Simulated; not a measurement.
# Cu2La2Se2O2Si4Ce2, PBE: a self-consistent calculation at fixed positions

Program: an electronic-structure code (development build), plane waves with its own PAW datasets. The cell is a stack of two films. It was generated, and needn't be a real material.

## Input

Lengths are in Å, energies in eV and positions fractional. Keys for the starting density, mixing and convergence are left out.

```yaml
crystal:
  lattice:
    - [4.031504, 0.017981, 0.145526]
    - [0.017981, 4.087135, 0.048086]
    - [0.587327, 0.194071, 16.296253]
  atoms:
    - { symbol: Cu, position: [0.611502, 0.137224, 0.283018] }
    - { symbol: Cu, position: [0.161586, 0.734647, 0.29393] }
    - { symbol: La, position: [0.652164, 0.683276, 0.098991] }
    - { symbol: La, position: [0.097594, 0.173785, 0.473423] }
    - { symbol: Se, position: [0.65422, 0.715809, 0.392672] }
    - { symbol: Se, position: [0.116063, 0.202495, 0.192996] }
    - { symbol: O, position: [0.619031, 0.210673, 0.027733] }
    - { symbol: O, position: [0.129403, 0.691939, 0.045333] }
    - { symbol: Si, position: [0.452847, 0.59239, 0.936265] }
    - { symbol: Si, position: [0.902302, 0.628232, 0.717971] }
    - { symbol: Si, position: [0.908812, 0.641896, 0.582561] }
    - { symbol: Si, position: [0.463379, 0.636265, 0.794386] }
    - { symbol: Ce, position: [0.986436, 0.171918, 0.87463] }
    - { symbol: Ce, position: [0.470098, 0.059988, 0.667725] }
kpoints:
  mp_grid: { grid: [5, 5, 2], shift: [0.5, 0.5, 0.5] }
magnetization:
  spin_polarized: false
scf:
  occupations: { method: fermi_dirac }
  lower_state_search: "off"
hamiltonian:
  pseudopotentials: { kind: paw }
  xc: pbe
basis:
  ecutwfc: 420
```

## Result

- Free energy: -53524.1454 eV per cell, -3823.1532 eV per atom (its zero depends on the PAW datasets)
- Energy extrapolated to zero smearing: -53523.9580 eV per cell
- Valence electrons: 144
- k-points at the start of the run: 25
- Spin: not polarised

Electrons near each atom are the smooth valence density's integral over a sphere (radii in Å: Cu 1.40, La 1.40, Se 1.40, O 0.95, Si 1.40, Ce 1.40). The spheres may overlap, only waves up to 11 Å⁻¹ are summed, and the values aren't ionic charges.

| Atom | Electrons |
|---|---|
| Cu 1 | 18.52 |
| Cu 2 | 18.46 |
| La 3 | 8.56 |
| La 4 | 8.33 |
| Se 5 | 15.13 |
| Se 6 | 15.09 |
| O 7 | 5.58 |
| O 8 | 5.69 |
| Si 9 | 3.39 |
| Si 10 | 3.95 |
| Si 11 | 3.63 |
| Si 12 | 3.87 |
| Ce 13 | 9.38 |
| Ce 14 | 9.54 |

Long-wave Fourier components of the smooth valence density, as its integral over the cell times exp(-iG·r), in electrons:

| h k l | d, Å | Re | Im |
|---|---|---|---|
| 0 0 1 | 16.261 | -3.07 | -42.6 |
| 0 0 2 | 8.131 | -25.3 | 12.1 |
| 0 0 3 | 5.420 | 19.1 | 8.80 |
| 0 1 0 | 4.086 | 13.7 | 1.36 |
| 0 0 4 | 4.065 | 5.65 | -10.8 |
| 1 0 0 | 4.024 | -0.69 | 0.59 |
| 0 1 1 | 3.985 | 0.09 | -15.3 |
| 1 0 1 | 3.973 | 2.14 | -3.99 |
| 0 1 -1 | 3.941 | -9.70 | -4.24 |
| 1 0 -1 | 3.842 | 8.21 | -2.44 |
| 1 0 2 | 3.714 | -6.25 | 7.27 |
| 0 1 2 | 3.686 | -24.3 | 5.40 |
| 0 1 -2 | 3.618 | -0.69 | 6.12 |
| 1 0 -2 | 3.507 | 8.47 | 11.5 |

This state isn't known to be the ground state.
